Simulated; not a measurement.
# Tl2S4Cr2, r2SCAN: a self-consistent calculation at fixed positions

Program: an electronic-structure code (development build), plane waves with its own PAW datasets. The cell matches entry 1530653 of the Crystallography Open Database, at 0.975 times its volume per atom.

## Input

Lengths are in Å, energies in eV and positions fractional. Keys for the starting density, mixing and convergence are left out.

```yaml
crystal:
  lattice:
    - [3.50870514, 2.02574665, 14.49234064]
    - [-1.75435257, 1.01287332, 7.24617032]
    - [0.0, -2.02575657, 7.24617032]
  atoms:
    - { symbol: Tl, position: [0.08335, 0.1667, 0.1667] }
    - { symbol: Tl, position: [0.58335, 0.1667, 0.1667] }
    - { symbol: S, position: [0.195, 0.39, 0.39] }
    - { symbol: S, position: [0.695, 0.39, 0.39] }
    - { symbol: Cr, position: [0.0, 0.0, 0.0] }
    - { symbol: Cr, position: [0.5, 0.0, 0.0] }
    - { symbol: S, position: [0.305, 0.61, 0.61] }
    - { symbol: S, position: [0.805, 0.61, 0.61] }
kpoints:
  mp_grid: { grid: [3, 6, 6], shift: [0.5, 0.5, 0.5] }
magnetization:
  spin_polarized: true
scf:
  occupations: { method: gaussian, width: 0.0422 }
hamiltonian:
  pseudopotentials: { kind: paw }
  xc: r2scan
basis:
  ecutwfc: 500
```

## Result

- Free energy: -33312.3337 eV per cell, -4164.0417 eV per atom (its zero depends on the PAW datasets)
- Energy extrapolated to zero smearing: -33312.3337 eV per cell
- Valence electrons: 78
- k-points at the start of the run: 33
- Spin: collinear
- Total spin moment of the cell: about 6.0 μB

Electrons near each atom are the smooth valence density's integral over a sphere (radii in Å: Tl 1.40, S 1.32, Cr 1.40). The spheres may overlap, only waves up to 11 Å⁻¹ are summed, and the values aren't ionic charges. The spin moments are the program's own, from other spheres that don't overlap.

| Atom | Electrons | Spin moment, μB |
|---|---|---|
| Tl 1 | 11.20 | 0.01 |
| Tl 2 | 11.20 | 0.01 |
| S 3 | 5.50 | -0.05 |
| S 4 | 5.50 | -0.05 |
| Cr 5 | 13.55 | 2.71 |
| Cr 6 | 13.55 | 2.71 |
| S 7 | 5.50 | -0.04 |
| S 8 | 5.50 | -0.04 |

Long-wave Fourier components of the smooth valence density, as the integral over the cell of the density times exp(-iG·r), in electrons:

| h k l | d, Å | Re | Im |
|---|---|---|---|
| 2 1 1 | 7.246 | 13.1 | 0.02 |
| 4 2 2 | 3.623 | 29.7 | -0.03 |
| 0 1 0 | 3.009 | 17.4 | -12.1 |
| 0 0 1 | 3.009 | 17.4 | -12.1 |
| 2 0 0 | 3.009 | 17.4 | -12.1 |
| 2 0 1 | 2.926 | 13.6 | -11.7 |
| 2 1 0 | 2.926 | 13.6 | -11.7 |
| 0 1 1 | 2.926 | 13.6 | -11.7 |
| 2 1 2 | 2.652 | 3.39 | 10.5 |
| 2 2 1 | 2.652 | 3.39 | 10.5 |
| 4 1 1 | 2.652 | 3.39 | 10.5 |
| 4 1 2 | 2.491 | 28.6 | 9.61 |
| 4 2 1 | 2.491 | 28.6 | 9.61 |
| 2 2 2 | 2.491 | 28.6 | 9.61 |

This state isn't known to be the ground state.
